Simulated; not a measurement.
# Mg2TlLi, r2SCAN: a self-consistent calculation at fixed positions

Program: an electronic-structure code (development build), plane waves with its own PAW datasets. The cell is strained, with displaced atoms. It was generated, and needn't be a real material.

## Input

Lengths are in Å, energies in eV and positions fractional. Keys for the starting density, mixing and convergence are left out.

```yaml
crystal:
  lattice:
    - [0.049933, 3.333432, 3.243237]
    - [3.401816, -0.032877, 3.326046]
    - [3.375205, 3.389631, -0.006266]
  atoms:
    - { symbol: Mg, position: [0.230123, 0.217193, 0.274039] }
    - { symbol: Mg, position: [0.73725, 0.771227, 0.729721] }
    - { symbol: Tl, position: [0.999896, 0.008593, 0.025477] }
    - { symbol: Li, position: [0.521758, 0.48643, 0.478683] }
kpoints:
  mp_grid: { grid: [5, 5, 5], shift: [0.5, 0.0, 0.0] }
magnetization:
  spin_polarized: false
scf:
  occupations: { method: fermi_dirac }
  lower_state_search: "off"
hamiltonian:
  pseudopotentials: { kind: paw }
  xc: r2scan
basis:
  ecutwfc: 500
```

## Result

- Free energy: -15516.7941 eV per cell, -3879.1985 eV per atom (its zero depends on the PAW datasets)
- Energy extrapolated to zero smearing: -15516.7819 eV per cell
- Valence electrons: 36
- k-points at the start of the run: 63
- Spin: not polarised

Electrons near each atom are the smooth valence density's integral over a sphere (radii in Å: Mg 1.40, Tl 1.40, Li 1.40). The spheres may overlap, only waves up to 11 Å⁻¹ are summed, and the values aren't ionic charges.

| Atom | Electrons |
|---|---|
| Mg 1 | 9.00 |
| Mg 2 | 8.99 |
| Tl 3 | 11.58 |
| Li 4 | 2.70 |

Long-wave Fourier components of the smooth valence density, as its integral over the cell times exp(-iG·r), in electrons:

| h k l | d, Å | Re | Im |
|---|---|---|---|
| 0 1 0 | 3.915 | 9.43 | -0.57 |
| 0 0 1 | 3.872 | 4.40 | -1.67 |
| 1 1 1 | 3.863 | 5.65 | -2.15 |
| 1 0 0 | 3.786 | 6.90 | 0.33 |
| 1 0 1 | 3.377 | -5.02 | -2.60 |
| 0 1 1 | 3.363 | -5.32 | -1.59 |
| 1 1 0 | 3.286 | -4.76 | -2.52 |
| 1 1 2 | 2.392 | 18.8 | -0.04 |
| 0 1 -1 | 2.387 | 18.7 | 1.04 |
| 1 2 1 | 2.378 | 18.6 | 0.94 |
| 1 -1 0 | 2.374 | 19.0 | 0.74 |
| 2 1 1 | 2.324 | 18.4 | 1.72 |
| 1 0 -1 | 2.324 | 18.5 | 1.75 |
| 1 -1 1 | 2.046 | -0.97 | -0.48 |

This state isn't known to be the ground state.
